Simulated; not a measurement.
# Re4O8Cd2, PBE: a self-consistent calculation at fixed positions

Program: an electronic-structure code (development build), plane waves with its own PAW datasets. The cell is a known structure type with other elements put in, at an estimated volume. It was generated, and needn't be a real material.

## Input

Lengths are in Å, energies in eV and positions fractional. Keys for the starting density, mixing and convergence are left out.

```yaml
crystal:
  lattice:
    - [0.0, 4.279376, 4.279376]
    - [4.279376, 0.0, 4.279376]
    - [4.279376, 4.279376, 0.0]
  atoms:
    - { symbol: Re, position: [0.625, 0.625, 0.625] }
    - { symbol: Re, position: [0.125, 0.625, 0.625] }
    - { symbol: Re, position: [0.625, 0.625, 0.125] }
    - { symbol: Re, position: [0.625, 0.125, 0.625] }
    - { symbol: O, position: [0.865, 0.865, 0.865] }
    - { symbol: O, position: [0.845, 0.385, 0.385] }
    - { symbol: O, position: [0.865, 0.865, 0.405] }
    - { symbol: O, position: [0.385, 0.845, 0.385] }
    - { symbol: O, position: [0.405, 0.865, 0.865] }
    - { symbol: O, position: [0.385, 0.385, 0.385] }
    - { symbol: O, position: [0.865, 0.405, 0.865] }
    - { symbol: O, position: [0.385, 0.385, 0.845] }
    - { symbol: Cd, position: [0.0, 0.0, 0.0] }
    - { symbol: Cd, position: [0.25, 0.25, 0.25] }
kpoints:
  mp_grid: { grid: [4, 4, 4], shift: [0.0, 0.0, 0.0] }
magnetization:
  spin_polarized: false
scf:
  occupations: { method: cold, width: 0.0599 }
  lower_state_search: "off"
hamiltonian:
  pseudopotentials: { kind: paw }
  xc: pbe
basis:
  ecutwfc: 420
```

## Result

- Free energy: -64507.4831 eV per cell, -4607.6774 eV per atom (its zero depends on the PAW datasets)
- Energy extrapolated to zero smearing: -64507.4792 eV per cell
- Valence electrons: 148
- k-points at the start of the run: 8
- Spin: not polarised

Electrons near each atom are the smooth valence density's integral over a sphere (radii in Å: Re 1.40, O 0.95, Cd 1.40). The spheres may overlap, only waves up to 11 Å⁻¹ are summed, and the values aren't ionic charges.

| Atom | Electrons |
|---|---|
| Re 1 | 14.16 |
| Re 2 | 14.16 |
| Re 3 | 14.16 |
| Re 4 | 14.16 |
| O 5 | 5.85 |
| O 6 | 5.85 |
| O 7 | 5.85 |
| O 8 | 5.85 |
| O 9 | 5.85 |
| O 10 | 5.85 |
| O 11 | 5.85 |
| O 12 | 5.85 |
| Cd 13 | 19.41 |
| Cd 14 | 19.41 |

Long-wave Fourier components of the smooth valence density, as its integral over the cell times exp(-iG·r), in electrons:

| h k l | d, Å | Re | Im |
|---|---|---|---|
| 0 0 1 | 4.941 | -2.49 | 2.49 |
| 0 1 0 | 4.941 | -2.49 | 2.49 |
| 1 0 0 | 4.941 | -2.49 | 2.49 |
| 1 1 1 | 4.941 | -2.49 | -2.49 |
| 0 1 -1 | 3.026 | 27.6 | 0.00 |
| 1 0 -1 | 3.026 | 27.6 | 0.00 |
| 1 1 2 | 3.026 | 27.6 | 0.00 |
| 1 2 1 | 3.026 | 27.6 | 0.00 |
| 1 -1 0 | 3.026 | 27.6 | 0.00 |
| 2 1 1 | 3.026 | 27.6 | 0.00 |
| 0 1 2 | 2.581 | 21.1 | 21.1 |
| 0 2 1 | 2.581 | 21.1 | 21.1 |
| 1 0 2 | 2.581 | 21.1 | 21.1 |
| 1 1 -1 | 2.581 | 21.1 | -21.1 |

This state isn't known to be the ground state.
